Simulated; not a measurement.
# Au6Sn6Ti2, a composed functional: a self-consistent calculation at fixed positions

Program: an electronic-structure code (development build), plane waves with its own PAW datasets. The cell is a known structure type with other elements put in, then strained and with its atoms displaced. It was generated, and needn't be a real material.

## Input

Lengths are in Å, energies in eV and positions fractional. Keys for the starting density, mixing and convergence are left out.

```yaml
crystal:
  lattice:
    - [4.528852, 0.029375, 0.0162]
    - [0.048263, 7.417624, 0.010651]
    - [0.032218, 0.012892, 8.985458]
  atoms:
    - { symbol: Au, position: [0.256593, 0.264069, 0.066847] }
    - { symbol: Au, position: [0.761252, 0.752349, 0.923877] }
    - { symbol: Au, position: [0.239423, 0.544279, 0.574534] }
    - { symbol: Au, position: [0.241731, 0.959259, 0.584327] }
    - { symbol: Au, position: [0.750821, 0.46068, 0.418497] }
    - { symbol: Au, position: [0.761603, 0.049028, 0.419361] }
    - { symbol: Sn, position: [0.245072, 0.252617, 0.387249] }
    - { symbol: Sn, position: [0.75643, 0.749399, 0.617721] }
    - { symbol: Sn, position: [0.250632, 0.540064, 0.874151] }
    - { symbol: Sn, position: [0.239186, 0.953496, 0.880675] }
    - { symbol: Sn, position: [0.726809, 0.439389, 0.123429] }
    - { symbol: Sn, position: [0.765127, 0.050257, 0.11431] }
    - { symbol: Ti, position: [0.252512, 0.744398, 0.261774] }
    - { symbol: Ti, position: [0.754358, 0.254789, 0.73807] }
kpoints:
  mp_grid: { grid: [4, 3, 2], shift: [0.0, 0.5, 0.5] }
magnetization:
  spin_polarized: false
scf:
  occupations: { method: fermi_dirac }
  lower_state_search: "off"
hamiltonian:
  pseudopotentials: { kind: paw }
  xc:
    exchange: { pbe: { weight: 1.0, kappa: 1.26, mu: 0.2551 } }
    correlation: lda
basis:
  ecutwfc: 420
```

## Result

- Free energy: -121652.8589 eV per cell, -8689.4899 eV per atom (its zero depends on the PAW datasets)
- Energy extrapolated to zero smearing: -121652.6216 eV per cell
- Valence electrons: 222
- k-points at the start of the run: 12
- Spin: not polarised

Electrons near each atom are the smooth valence density's integral over a sphere (radii in Å: Au 1.40, Sn 1.40, Ti 1.40). The spheres may overlap, only waves up to 11 Å⁻¹ are summed, and the values aren't ionic charges.

| Atom | Electrons |
|---|---|
| Au 1 | 18.16 |
| Au 2 | 18.09 |
| Au 3 | 18.09 |
| Au 4 | 18.05 |
| Au 5 | 18.08 |
| Au 6 | 18.04 |
| Sn 7 | 12.42 |
| Sn 8 | 12.41 |
| Sn 9 | 12.40 |
| Sn 10 | 12.40 |
| Sn 11 | 12.45 |
| Sn 12 | 12.38 |
| Ti 13 | 10.43 |
| Ti 14 | 10.45 |

Long-wave Fourier components of the smooth valence density, as its integral over the cell times exp(-iG·r), in electrons:

| h k l | d, Å | Re | Im |
|---|---|---|---|
| 0 0 1 | 8.985 | -13.9 | 1.36 |
| 0 1 0 | 7.417 | -2.29 | -2.10 |
| 0 1 1 | 5.728 | -27.5 | 0.64 |
| 0 1 -1 | 5.712 | 28.6 | -3.02 |
| 1 0 0 | 4.529 | 4.44 | -0.14 |
| 0 0 2 | 4.493 | 37.7 | 1.47 |
| 1 0 1 | 4.056 | 9.66 | 2.45 |
| 1 0 -1 | 4.032 | -14.7 | -2.10 |
| 1 1 0 | 3.888 | 0.12 | 3.48 |
| 0 1 2 | 3.848 | -3.93 | -2.71 |
| 1 -1 0 | 3.843 | 7.19 | -0.17 |
| 0 1 -2 | 3.838 | 4.55 | -1.59 |
| 0 2 0 | 3.709 | 14.9 | 2.64 |
| 1 1 1 | 3.578 | -14.1 | -0.54 |

This state isn't known to be the ground state.
